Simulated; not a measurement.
# Br4Be2, r2SCAN: a self-consistent calculation at fixed positions

Program: an electronic-structure code (development build), plane waves with its own PAW datasets. The cell is strained, with displaced atoms. It was generated, and needn't be a real material.

## Input

Lengths are in Å, energies in eV and positions fractional. Keys for the starting density, mixing and convergence are left out.

```yaml
crystal:
  lattice:
    - [-0.019786, 0.026073, 5.446233]
    - [5.420469, 0.001757, -0.019879]
    - [2.721769, 5.125076, -2.708585]
  atoms:
    - { symbol: Br, position: [0.130647, 0.084675, 0.246154] }
    - { symbol: Br, position: [0.88192, 0.88825, 0.763815] }
    - { symbol: Br, position: [0.377585, 0.352696, 0.760766] }
    - { symbol: Br, position: [0.607148, 0.681134, 0.228667] }
    - { symbol: Be, position: [0.250823, 0.006113, 0.008527] }
    - { symbol: Be, position: [0.760079, 0.998205, 0.9946] }
kpoints:
  mp_grid: { grid: [4, 4, 4], shift: [0.5, 0.0, 0.5] }
magnetization:
  spin_polarized: false
scf:
  occupations: { method: fermi_dirac }
  lower_state_search: "off"
hamiltonian:
  pseudopotentials: { kind: paw }
  xc: r2scan
basis:
  ecutwfc: 500
```

## Result

- Free energy: -11364.8716 eV per cell, -1894.1453 eV per atom (its zero depends on the PAW datasets)
- Energy extrapolated to zero smearing: -11364.8716 eV per cell
- Valence electrons: 32
- k-points at the start of the run: 32
- Spin: not polarised

Electrons near each atom are the smooth valence density's integral over a sphere (radii in Å: Br 1.40, Be 1.31). The spheres may overlap, only waves up to 11 Å⁻¹ are summed, and the values aren't ionic charges.

| Atom | Electrons |
|---|---|
| Br 1 | 6.23 |
| Br 2 | 6.20 |
| Br 3 | 6.17 |
| Br 4 | 6.23 |
| Be 5 | 2.33 |
| Be 6 | 2.17 |

Long-wave Fourier components of the smooth valence density, as its integral over the cell times exp(-iG·r), in electrons:

| h k l | d, Å | Re | Im |
|---|---|---|---|
| 0 0 1 | 5.137 | 4.05 | 0.01 |
| 1 0 0 | 4.831 | -0.37 | -0.66 |
| 0 1 1 | 4.795 | 4.85 | -0.90 |
| 1 0 -1 | 4.793 | 0.24 | -0.18 |
| 0 1 0 | 4.793 | 5.16 | 1.18 |
| 1 -1 -1 | 3.856 | 0.26 | -0.42 |
| 1 1 0 | 3.828 | -0.08 | 0.15 |
| 1 -1 0 | 3.093 | 11.7 | 0.15 |
| 1 1 1 | 3.080 | -11.9 | 0.04 |
| 1 -1 -2 | 3.075 | -11.6 | -0.18 |
| 1 1 -1 | 3.059 | 11.6 | -0.10 |
| 1 0 1 | 2.912 | -0.47 | 0.47 |
| 0 1 2 | 2.896 | -0.41 | -0.31 |
| 0 1 -1 | 2.894 | -0.76 | 1.12 |

This state isn't known to be the ground state.
